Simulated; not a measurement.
# Sc4B8, a composed functional: a self-consistent calculation at fixed positions

Program: an electronic-structure code (development build), plane waves with its own PAW datasets. The cell is disordered. It was generated, and needn't be a real material.

## Input

Lengths are in Å, energies in eV and positions fractional. Keys for the starting density, mixing and convergence are left out.

```yaml
crystal:
  lattice:
    - [4.707034, 1.256473, -0.649069]
    - [-0.252844, 5.129285, 0.285828]
    - [0.53337, -0.174964, 5.470747]
  atoms:
    - { symbol: Sc, position: [0.822197, 0.29519, 0.233061] }
    - { symbol: Sc, position: [0.368327, 0.109335, 0.005674] }
    - { symbol: Sc, position: [0.246389, 0.632349, 0.850708] }
    - { symbol: Sc, position: [0.848937, 0.0994, 0.726218] }
    - { symbol: B, position: [0.519566, 0.703711, 0.198512] }
    - { symbol: B, position: [0.771759, 0.611187, 0.890526] }
    - { symbol: B, position: [0.295067, 0.651437, 0.434882] }
    - { symbol: B, position: [0.948798, 0.593778, 0.520713] }
    - { symbol: B, position: [0.741956, 0.886571, 0.367201] }
    - { symbol: B, position: [0.620561, 0.522199, 0.601916] }
    - { symbol: B, position: [0.493715, 0.877317, 0.613125] }
    - { symbol: B, position: [0.013062, 0.6733, 0.20984] }
kpoints:
  mp_grid: { grid: [4, 4, 4], shift: [0.5, 0.0, 0.5] }
magnetization:
  spin_polarized: false
scf:
  occupations: { method: cold, width: 0.0569 }
  lower_state_search: "off"
hamiltonian:
  pseudopotentials: { kind: paw }
  xc: { exchange: r2scan, correlation: pbesol }
basis:
  ecutwfc: 500
```

## Result

- Free energy: -9827.8438 eV per cell, -818.9870 eV per atom (its zero depends on the PAW datasets)
- Energy extrapolated to zero smearing: -9827.8438 eV per cell
- Valence electrons: 68
- k-points at the start of the run: 32
- Spin: not polarised

Electrons near each atom are the smooth valence density's integral over a sphere (radii in Å: Sc 1.40, B 1.15). The spheres may overlap, only waves up to 11 Å⁻¹ are summed, and the values aren't ionic charges.

| Atom | Electrons |
|---|---|
| Sc 1 | 9.99 |
| Sc 2 | 9.84 |
| Sc 3 | 10.22 |
| Sc 4 | 9.87 |
| B 5 | 3.08 |
| B 6 | 2.79 |
| B 7 | 3.19 |
| B 8 | 3.26 |
| B 9 | 3.32 |
| B 10 | 3.31 |
| B 11 | 3.01 |
| B 12 | 3.05 |

Long-wave Fourier components of the smooth valence density, as its integral over the cell times exp(-iG·r), in electrons:

| h k l | d, Å | Re | Im |
|---|---|---|---|
| 0 0 1 | 5.491 | 7.34 | 4.56 |
| 0 1 0 | 5.037 | -0.04 | -0.28 |
| 1 0 0 | 4.809 | 0.94 | 4.46 |
| 1 1 0 | 3.892 | 7.75 | -0.18 |
| 0 1 1 | 3.766 | -2.34 | -0.72 |
| 1 0 -1 | 3.714 | -9.34 | -9.87 |
| 0 1 -1 | 3.660 | 6.70 | -6.98 |
| 1 0 1 | 3.529 | 1.63 | -9.59 |
| 1 1 -1 | 3.205 | 3.22 | -5.03 |
| 1 -1 0 | 3.173 | -12.6 | 5.76 |
| 1 1 1 | 3.147 | -11.4 | 4.92 |
| 1 -1 -1 | 2.812 | 3.92 | -8.11 |
| 0 0 2 | 2.746 | -6.45 | 1.36 |
| 1 -1 1 | 2.688 | -8.41 | -3.09 |

This state isn't known to be the ground state.
